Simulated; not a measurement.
# Eu8Ge4, a composed functional: a self-consistent calculation at fixed positions

Program: an electronic-structure code (development build), plane waves with its own PAW datasets. The cell is disordered. It was generated, and needn't be a real material.

## Input

Lengths are in Å, energies in eV and positions fractional. Keys for the starting density, mixing and convergence are left out.

```yaml
crystal:
  lattice:
    - [7.715983, 1.264001, 0.062765]
    - [-0.3534, 7.258766, 0.053856]
    - [0.634902, 0.866918, 6.87497]
  atoms:
    - { symbol: Eu, position: [0.079209, 0.338513, 0.69856] }
    - { symbol: Eu, position: [0.425201, 0.863287, 0.756582] }
    - { symbol: Eu, position: [0.179643, 0.49292, 0.124902] }
    - { symbol: Eu, position: [0.471135, 0.244376, 0.414759] }
    - { symbol: Ge, position: [0.447279, 0.732236, 0.209589] }
    - { symbol: Ge, position: [0.047124, 0.942748, 0.882925] }
    - { symbol: Ge, position: [0.813402, 0.101868, 0.5608] }
    - { symbol: Ge, position: [0.426141, 0.449706, 0.76585] }
    - { symbol: Eu, position: [0.787316, 0.659081, 0.964762] }
    - { symbol: Eu, position: [0.106433, 0.812902, 0.463706] }
    - { symbol: Eu, position: [0.733957, 0.58546, 0.472698] }
    - { symbol: Eu, position: [0.701764, 0.198731, 0.966258] }
kpoints:
  mp_grid: { grid: [3, 3, 3], shift: [0.0, 0.5, 0.5] }
magnetization:
  spin_polarized: false
scf:
  occupations: { method: gaussian, width: 0.0479 }
  lower_state_search: "off"
hamiltonian:
  pseudopotentials: { kind: paw }
  xc: { exchange: { b88: 0.19, slater: 0.81 }, correlation: lda }
basis:
  ecutwfc: 420
```

## Result

- Free energy: -85890.0363 eV per cell, -7157.5030 eV per atom (its zero depends on the PAW datasets)
- Energy extrapolated to zero smearing: -85889.7984 eV per cell
- Valence electrons: 192
- k-points at the start of the run: 14
- Spin: not polarised

Electrons near each atom are the smooth valence density's integral over a sphere (radii in Å: Eu 1.40, Ge 1.40). The spheres may overlap, only waves up to 11 Å⁻¹ are summed, and the values aren't ionic charges.

| Atom | Electrons |
|---|---|
| Eu 1 | 14.82 |
| Eu 2 | 14.78 |
| Eu 3 | 14.79 |
| Eu 4 | 14.82 |
| Ge 5 | 12.83 |
| Ge 6 | 12.85 |
| Ge 7 | 12.81 |
| Ge 8 | 12.94 |
| Eu 9 | 14.82 |
| Eu 10 | 14.76 |
| Eu 11 | 14.79 |
| Eu 12 | 14.78 |

Long-wave Fourier components of the smooth valence density, as its integral over the cell times exp(-iG·r), in electrons:

| h k l | d, Å | Re | Im |
|---|---|---|---|
| 1 0 0 | 7.725 | -5.74 | 2.52 |
| 0 1 0 | 7.172 | -14.4 | 8.61 |
| 0 0 1 | 6.864 | -4.34 | 25.3 |
| 1 1 0 | 5.540 | 16.8 | 7.74 |
| 1 0 1 | 5.422 | -1.37 | 10.8 |
| 0 1 1 | 5.272 | 6.97 | 20.2 |
| 1 -1 0 | 5.012 | -0.11 | 2.48 |
| 1 0 -1 | 4.882 | 4.62 | -8.49 |
| 1 1 1 | 4.706 | 6.24 | 5.46 |
| 0 1 -1 | 4.695 | -18.5 | -4.64 |
| 1 -1 -1 | 4.072 | 4.05 | 6.75 |
| 1 -1 1 | 4.024 | -9.70 | 22.5 |
| 1 1 -1 | 4.001 | -13.0 | -4.80 |
| 2 0 0 | 3.863 | 4.81 | -2.80 |

This state isn't known to be the ground state.
